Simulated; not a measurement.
# Zn2Br4, PBE: a self-consistent calculation at fixed positions

Program: an electronic-structure code (development build), plane waves with its own PAW datasets. The cell is strained, with displaced atoms. It was generated, and needn't be a real material.

## Input

Lengths are in Å, energies in eV and positions fractional. Keys for the starting density, mixing and convergence are left out.

```yaml
crystal:
  lattice:
    - [5.964321, 3.482522, 0.048697]
    - [-1.976207, 3.461911, -0.000902]
    - [2.027604, 1.181989, 6.418312]
  atoms:
    - { symbol: Zn, position: [0.016913, 0.050854, 0.011649] }
    - { symbol: Zn, position: [0.478674, 0.533328, 0.959983] }
    - { symbol: Br, position: [0.270953, 0.478209, 0.723836] }
    - { symbol: Br, position: [0.764575, 0.994594, 0.751987] }
    - { symbol: Br, position: [0.241568, 0.010375, 0.251138] }
    - { symbol: Br, position: [0.728918, 0.515301, 0.258413] }
kpoints:
  mp_grid: { grid: [3, 5, 3], shift: [0.0, 0.0, 0.0] }
magnetization:
  spin_polarized: false
scf:
  occupations: { method: fermi_dirac }
  lower_state_search: "off"
hamiltonian:
  pseudopotentials: { kind: paw }
  xc: pbe
basis:
  ecutwfc: 420
```

## Result

- Free energy: -17774.7892 eV per cell, -2962.4649 eV per atom (its zero depends on the PAW datasets)
- Energy extrapolated to zero smearing: -17774.7891 eV per cell
- Valence electrons: 52
- k-points at the start of the run: 23
- Spin: not polarised

Electrons near each atom are the smooth valence density's integral over a sphere (radii in Å: Zn 1.40, Br 1.40). The spheres may overlap, only waves up to 11 Å⁻¹ are summed, and the values aren't ionic charges.

| Atom | Electrons |
|---|---|
| Zn 1 | 10.74 |
| Zn 2 | 10.79 |
| Br 3 | 6.02 |
| Br 4 | 5.97 |
| Br 5 | 5.99 |
| Br 6 | 5.97 |

Long-wave Fourier components of the smooth valence density, as its integral over the cell times exp(-iG·r), in electrons:

| h k l | d, Å | Re | Im |
|---|---|---|---|
| 1 0 0 | 6.470 | -0.65 | -2.47 |
| 0 0 1 | 6.402 | 20.0 | 1.76 |
| 1 0 1 | 5.644 | 0.63 | -4.92 |
| 0 1 0 | 3.986 | -0.23 | -1.31 |
| 1 0 -1 | 3.916 | 0.23 | 1.15 |
| 1 1 0 | 3.408 | 17.1 | -4.32 |
| 2 0 1 | 3.407 | 14.0 | 1.89 |
| 0 1 -1 | 3.385 | 0.96 | 1.75 |
| 0 1 1 | 3.383 | 0.54 | -3.62 |
| 1 -1 0 | 3.380 | 19.4 | 4.78 |
| 1 0 2 | 3.377 | 0.34 | -7.48 |
| 1 1 1 | 3.268 | 3.07 | -2.89 |
| 1 -1 1 | 3.244 | 2.91 | 5.99 |
| 2 0 0 | 3.235 | 4.11 | 0.72 |

This state isn't known to be the ground state.
